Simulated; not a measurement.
# Br3PbCs, PBE: a self-consistent calculation at fixed positions

Program: an electronic-structure code (development build), plane waves with its own PAW datasets. The cell matches entry 1533063 of the Crystallography Open Database, at 0.993 times its volume per atom.

## Input

Lengths are in Å, energies in eV and positions fractional. Keys for the starting density, mixing and convergence are left out.

```yaml
crystal:
  lattice:
    - [5.855846, 0.0, 0.0]
    - [0.0, 5.855846, 0.0]
    - [0.0, 0.0, 5.855846]
  atoms:
    - { symbol: Br, position: [0.0, 0.5, 0.5] }
    - { symbol: Br, position: [0.5, 0.0, 0.5] }
    - { symbol: Br, position: [0.5, 0.5, 0.0] }
    - { symbol: Pb, position: [0.5, 0.5, 0.5] }
    - { symbol: Cs, position: [0.0, 0.0, 0.0] }
kpoints:
  mp_grid: { grid: [3, 3, 3], shift: [0.0, 0.0, 0.0] }
magnetization:
  spin_polarized: false
scf:
  occupations: { method: fermi_dirac, width: 0.0806 }
  lower_state_search: "off"
hamiltonian:
  pseudopotentials: { kind: paw }
  xc: pbe
basis:
  ecutwfc: 420
```

## Result

- Free energy: -25933.3309 eV per cell, -5186.6662 eV per atom (its zero depends on the PAW datasets)
- Energy extrapolated to zero smearing: -25933.3309 eV per cell
- Valence electrons: 44
- k-points at the start of the run: 4
- Spin: not polarised

Electrons near each atom are the smooth valence density's integral over a sphere (radii in Å: Br 1.40, Pb 1.40, Cs 1.40). The spheres may overlap, only waves up to 11 Å⁻¹ are summed, and the values aren't ionic charges.

| Atom | Electrons |
|---|---|
| Br 1 | 6.08 |
| Br 2 | 6.08 |
| Br 3 | 6.08 |
| Pb 4 | 11.88 |
| Cs 5 | 6.66 |

Long-wave Fourier components of the smooth valence density, as its integral over the cell times exp(-iG·r), in electrons:

| h k l | d, Å | Re | Im |
|---|---|---|---|
| 0 0 1 | 5.856 | -10.6 | 0.00 |
| 0 1 0 | 5.856 | -10.6 | 0.00 |
| 1 0 0 | 5.856 | -10.6 | 0.00 |
| 0 1 1 | 4.141 | 9.94 | 0.00 |
| 0 1 -1 | 4.141 | 9.94 | 0.00 |
| 1 0 1 | 4.141 | 9.94 | 0.00 |
| 1 0 -1 | 4.141 | 9.94 | 0.00 |
| 1 1 0 | 4.141 | 9.94 | 0.00 |
| 1 -1 0 | 4.141 | 9.94 | 0.00 |
| 1 1 1 | 3.381 | 5.92 | 0.00 |
| 1 1 -1 | 3.381 | 5.92 | 0.00 |
| 1 -1 1 | 3.381 | 5.92 | 0.00 |
| 1 -1 -1 | 3.381 | 5.92 | 0.00 |
| 0 0 2 | 2.928 | 18.3 | 0.00 |

This state isn't known to be the ground state.
